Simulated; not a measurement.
# Te6S2, PBE: a self-consistent calculation at fixed positions

Program: an electronic-structure code (development build), plane waves with its own PAW datasets. The cell is a known structure type with other elements put in, then strained and with its atoms displaced. It was generated, and needn't be a real material.

## Input

Lengths are in Å, energies in eV and positions fractional. Keys for the starting density, mixing and convergence are left out.

```yaml
crystal:
  lattice:
    - [0.068689, 6.74967, -0.004323]
    - [6.69677, 0.068689, 0.045848]
    - [3.3392, 3.413284, -6.360857]
  atoms:
    - { symbol: Te, position: [0.977016, 0.009978, 0.025706] }
    - { symbol: Te, position: [0.747137, 0.220378, 0.490865] }
    - { symbol: Te, position: [0.410952, 0.361457, 0.746718] }
    - { symbol: Te, position: [0.613626, 0.104416, 0.241636] }
    - { symbol: Te, position: [0.876407, 0.847412, 0.751368] }
    - { symbol: Te, position: [0.133032, 0.630639, 0.259343] }
    - { symbol: S, position: [0.496706, 0.492251, 0.992564] }
    - { symbol: S, position: [0.245594, 0.781664, 0.484724] }
kpoints:
  mp_grid: { grid: [3, 3, 3], shift: [0.5, 0.0, 0.0] }
magnetization:
  spin_polarized: false
scf:
  occupations: { method: fermi_dirac }
  lower_state_search: "off"
hamiltonian:
  pseudopotentials: { kind: paw }
  xc: pbe
total_charge: 1
basis:
  ecutwfc: 420
```

## Result

- Free energy: -43686.0164 eV per cell, -5460.7521 eV per atom (its zero depends on the PAW datasets)
- Energy extrapolated to zero smearing: -43685.9116 eV per cell
- Valence electrons: 107
- k-points at the start of the run: 14
- Spin: not polarised

Electrons near each atom are the smooth valence density's integral over a sphere (radii in Å: Te 1.40, S 1.32). The spheres may overlap, only waves up to 11 Å⁻¹ are summed, and the values aren't ionic charges.

| Atom | Electrons |
|---|---|
| Te 1 | 14.05 |
| Te 2 | 13.99 |
| Te 3 | 13.91 |
| Te 4 | 14.05 |
| Te 5 | 13.88 |
| Te 6 | 13.86 |
| S 7 | 5.02 |
| S 8 | 5.07 |

Long-wave Fourier components of the smooth valence density, as its integral over the cell times exp(-iG·r), in electrons:

| h k l | d, Å | Re | Im |
|---|---|---|---|
| 0 0 1 | 6.381 | -0.38 | -3.21 |
| 1 0 1 | 5.970 | 4.91 | -8.71 |
| 0 1 0 | 5.963 | 12.7 | -7.28 |
| 1 0 0 | 5.962 | 5.46 | 11.7 |
| 0 1 1 | 5.896 | 6.96 | 1.66 |
| 1 1 1 | 4.802 | 0.12 | -2.52 |
| 1 -1 0 | 4.705 | -0.72 | -1.58 |
| 1 1 0 | 3.853 | 27.7 | 47.0 |
| 1 1 2 | 3.821 | 30.1 | -42.1 |
| 1 -1 1 | 3.806 | 35.2 | 44.1 |
| 1 -1 -1 | 3.768 | 21.8 | -41.5 |
| 0 1 -1 | 3.613 | 5.44 | 9.89 |
| 1 0 2 | 3.601 | 10.2 | 6.38 |
| 1 0 -1 | 3.596 | 8.82 | -2.50 |

This state isn't known to be the ground state.
